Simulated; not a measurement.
# K2Se8Y2Si2, PBE: a self-consistent calculation at fixed positions

Program: an electronic-structure code (development build), plane waves with its own PAW datasets. The cell is a known structure type with other elements put in, then strained and with its atoms displaced. It was generated, and needn't be a real material.

## Input

Lengths are in Å, energies in eV and positions fractional. Keys for the starting density, mixing and convergence are left out.

```yaml
crystal:
  lattice:
    - [6.658245, 0.053352, 0.029101]
    - [0.05393, 6.647452, 0.010479]
    - [-2.632356, -0.008233, 8.396361]
  atoms:
    - { symbol: K, position: [0.726328, 0.243216, 0.9369] }
    - { symbol: K, position: [0.27975, 0.749845, 0.066211] }
    - { symbol: Se, position: [0.00402, 0.004375, 0.276251] }
    - { symbol: Se, position: [0.001167, 0.49496, 0.727609] }
    - { symbol: Se, position: [0.002231, 0.001499, 0.727066] }
    - { symbol: Se, position: [0.999975, 0.495025, 0.270869] }
    - { symbol: "Y", position: [0.772543, 0.25035, 0.450455] }
    - { symbol: "Y", position: [0.232501, 0.750975, 0.554076] }
    - { symbol: Si, position: [0.210723, 0.249792, 0.312291] }
    - { symbol: Si, position: [0.789032, 0.751434, 0.691234] }
    - { symbol: Se, position: [0.412278, 0.247077, 0.16093] }
    - { symbol: Se, position: [0.592647, 0.754901, 0.83739] }
    - { symbol: Se, position: [0.39007, 0.251093, 0.564199] }
    - { symbol: Se, position: [0.610305, 0.743873, 0.436019] }
kpoints:
  mp_grid: { grid: [3, 3, 2], shift: [0.0, 0.5, 0.0] }
magnetization:
  spin_polarized: false
scf:
  occupations: { method: fermi_dirac }
  lower_state_search: "off"
hamiltonian:
  pseudopotentials: { kind: paw }
  xc: pbe
basis:
  ecutwfc: 420
```

## Result

- Free energy: -55812.8334 eV per cell, -3986.6310 eV per atom (its zero depends on the PAW datasets)
- Energy extrapolated to zero smearing: -55812.8333 eV per cell
- Valence electrons: 176
- k-points at the start of the run: 10
- Spin: not polarised

Electrons near each atom are the smooth valence density's integral over a sphere (radii in Å: K 1.40, Se 1.40, Y 1.40, Si 1.40). The spheres may overlap, only waves up to 11 Å⁻¹ are summed, and the values aren't ionic charges.

| Atom | Electrons |
|---|---|
| K 1 | 7.82 |
| K 2 | 7.81 |
| Se 3 | 15.31 |
| Se 4 | 15.26 |
| Se 5 | 15.27 |
| Se 6 | 15.31 |
| Y 7 | 8.71 |
| Y 8 | 8.70 |
| Si 9 | 4.50 |
| Si 10 | 4.39 |
| Se 11 | 15.23 |
| Se 12 | 15.29 |
| Se 13 | 15.19 |
| Se 14 | 15.17 |

Long-wave Fourier components of the smooth valence density, as its integral over the cell times exp(-iG·r), in electrons:

| h k l | d, Å | Re | Im |
|---|---|---|---|
| 0 0 1 | 8.408 | -26.6 | 0.26 |
| 0 1 0 | 6.647 | 0.44 | -1.50 |
| 1 0 0 | 6.361 | 12.3 | -0.26 |
| 1 0 -1 | 5.995 | 5.89 | 0.08 |
| 0 1 1 | 5.222 | -16.7 | 0.69 |
| 0 1 -1 | 5.207 | 18.1 | -0.40 |
| 1 1 0 | 4.634 | -7.97 | -1.94 |
| 1 -1 0 | 4.559 | 7.70 | 1.21 |
| 1 1 -1 | 4.481 | -1.17 | 1.54 |
| 1 0 1 | 4.477 | -14.8 | 0.47 |
| 1 -1 -1 | 4.423 | 0.27 | 0.21 |
| 0 0 2 | 4.204 | -26.4 | -0.30 |
| 1 0 -2 | 4.109 | -15.2 | -0.24 |
| 1 1 1 | 3.736 | 13.5 | 0.61 |

This state isn't known to be the ground state.
